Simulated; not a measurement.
# YIr2Si2, PBE with spin-orbit coupling: a self-consistent calculation at fixed positions

Program: an electronic-structure code (development build), plane waves with its own PAW datasets. The cell is strained, with displaced atoms. It was generated, and needn't be a real material.

## Input

Lengths are in Å, energies in eV and positions fractional. Keys for the starting density, mixing and convergence are left out.

```yaml
crystal:
  lattice:
    - [0.000414, 4.078169, 0.001701]
    - [4.078239, 0.000414, -0.000386]
    - [2.039798, 2.037211, -4.981906]
  atoms:
    - { symbol: "Y", position: [0.974695, 0.029835, 0.99119] }
    - { symbol: Ir, position: [0.746926, 0.210351, 0.507725], spin: 1, spin_axis: [0.35438, 0.35393, -0.86553] }
    - { symbol: Ir, position: [0.273145, 0.762358, 0.459891], spin: 1, spin_axis: [0.35438, 0.35393, -0.86553] }
    - { symbol: Si, position: [0.401799, 0.337501, 0.23692] }
    - { symbol: Si, position: [0.601798, 0.559019, 0.791116] }
kpoints:
  mp_grid: { grid: [5, 5, 4], shift: [0.0, 0.0, 0.0] }
magnetization:
  noncollinear: true
  spin_orbit: true
scf:
  occupations: { method: fermi_dirac }
hamiltonian:
  pseudopotentials: { kind: paw_fr }
  xc: pbe
basis:
  ecutwfc: 420
```

## Result

- Free energy: -29059.6441 eV per cell, -5811.9288 eV per atom (its zero depends on the PAW datasets)
- Energy extrapolated to zero smearing: -29059.6164 eV per cell
- Valence electrons: 53
- k-points at the start of the run: 100
- Spin: spinor wavefunctions, with every site's spin moment under 0.01 μB

Electrons near each atom are the smooth valence density's integral over a sphere (radii in Å: Y 1.40, Ir 1.40, Si 1.40). The spheres may overlap, only waves up to 11 Å⁻¹ are summed, and the values aren't ionic charges.

| Atom | Electrons |
|---|---|
| Y 1 | 8.95 |
| Ir 2 | 16.16 |
| Ir 3 | 16.22 |
| Si 4 | 4.38 |
| Si 5 | 3.85 |

Long-wave Fourier components of the smooth valence density, as its integral over the cell times exp(-iG·r), in electrons:

| h k l | d, Å | Re | Im |
|---|---|---|---|
| 0 0 1 | 4.983 | -18.3 | -2.45 |
| 1 0 0 | 3.775 | 1.60 | 1.22 |
| 0 1 1 | 3.775 | 3.59 | -1.62 |
| 0 1 0 | 3.774 | 7.82 | -1.82 |
| 1 0 1 | 3.773 | 2.24 | 1.63 |
| 1 1 1 | 2.884 | -12.0 | -1.76 |
| 1 -1 0 | 2.883 | -12.4 | 3.84 |
| 1 0 -1 | 2.576 | 8.66 | -0.16 |
| 0 1 2 | 2.576 | 2.65 | -0.90 |
| 0 1 -1 | 2.575 | -0.51 | -0.70 |
| 1 0 2 | 2.574 | 8.44 | 1.54 |
| 1 1 0 | 2.497 | 19.9 | 0.30 |
| 1 -1 -1 | 2.496 | 19.7 | -2.85 |
| 1 1 2 | 2.495 | 19.8 | 3.92 |

This state isn't known to be the ground state.
